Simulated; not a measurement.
# Bi2Se2TeTmS2Na, a composed functional: a self-consistent calculation at fixed positions

Program: an electronic-structure code (development build), plane waves with its own PAW datasets. The cell is a stack of two films. It was generated, and needn't be a real material.

## Input

Lengths are in Å, energies in eV and positions fractional. Keys for the starting density, mixing and convergence are left out.

```yaml
crystal:
  lattice:
    - [4.143914, -0.003719, -0.000328]
    - [-0.993756, -8.957693, -0.0069]
    - [-0.000593, 0.00583, 7.468257]
  atoms:
    - { symbol: Bi, position: [0.317947, 0.255297, 0.155242] }
    - { symbol: Bi, position: [0.910147, 0.640958, 0.031566] }
    - { symbol: Se, position: [0.928941, 0.839963, 0.29405] }
    - { symbol: Se, position: [0.839998, 0.1943, 0.495953] }
    - { symbol: Te, position: [0.418896, 0.530324, 0.408036] }
    - { symbol: Tm, position: [0.620908, 0.8058, 0.730505] }
    - { symbol: S, position: [0.068821, 0.542562, 0.614657] }
    - { symbol: S, position: [0.252066, 0.009083, 0.835936] }
    - { symbol: Na, position: [0.842739, 0.356899, 0.906072] }
kpoints:
  mp_grid: { grid: [5, 2, 3], shift: [0.0, 0.0, 0.5] }
magnetization:
  spin_polarized: false
scf:
  occupations: { method: fermi_dirac }
  lower_state_search: standard
hamiltonian:
  pseudopotentials: { kind: paw }
  xc: { exchange: r2scan, correlation: pbe }
basis:
  ecutwfc: 500
```

## Result

- Free energy: -58987.8260 eV per cell, -6554.2029 eV per atom (its zero depends on the PAW datasets)
- Energy extrapolated to zero smearing: -58987.5865 eV per cell
- Valence electrons: 122
- k-points at the start of the run: 16
- Spin: not polarised

Electrons near each atom are the smooth valence density's integral over a sphere (radii in Å: Bi 1.40, Se 1.40, Te 1.40, Tm 1.40, S 1.32, Na 1.40). The spheres may overlap, only waves up to 11 Å⁻¹ are summed, and the values aren't ionic charges.

| Atom | Electrons |
|---|---|
| Bi 1 | 12.60 |
| Bi 2 | 12.85 |
| Se 3 | 14.83 |
| Se 4 | 14.66 |
| Te 5 | 14.23 |
| Tm 6 | 20.71 |
| S 7 | 5.55 |
| S 8 | 5.19 |
| Na 9 | 8.36 |

Long-wave Fourier components of the smooth valence density, as its integral over the cell times exp(-iG·r), in electrons:

| h k l | d, Å | Re | Im |
|---|---|---|---|
| 0 1 0 | 8.959 | -7.80 | 13.1 |
| 0 0 1 | 7.468 | -7.55 | -2.55 |
| 0 1 -1 | 5.741 | 8.69 | -4.89 |
| 0 1 1 | 5.732 | -14.1 | 8.79 |
| 0 2 0 | 4.479 | -25.5 | 5.86 |
| 1 0 0 | 4.119 | 7.13 | 20.0 |
| 1 -1 0 | 3.908 | 15.8 | 9.44 |
| 0 2 -1 | 3.844 | 1.44 | 6.02 |
| 0 2 1 | 3.839 | -11.6 | 4.15 |
| 0 0 2 | 3.734 | -3.94 | 6.66 |
| 1 0 -1 | 3.607 | 21.1 | 7.79 |
| 1 0 1 | 3.606 | -8.23 | -16.3 |
| 1 1 0 | 3.596 | -9.90 | 4.13 |
| 1 -1 1 | 3.463 | -22.0 | -48.0 |

This state isn't known to be the ground state.
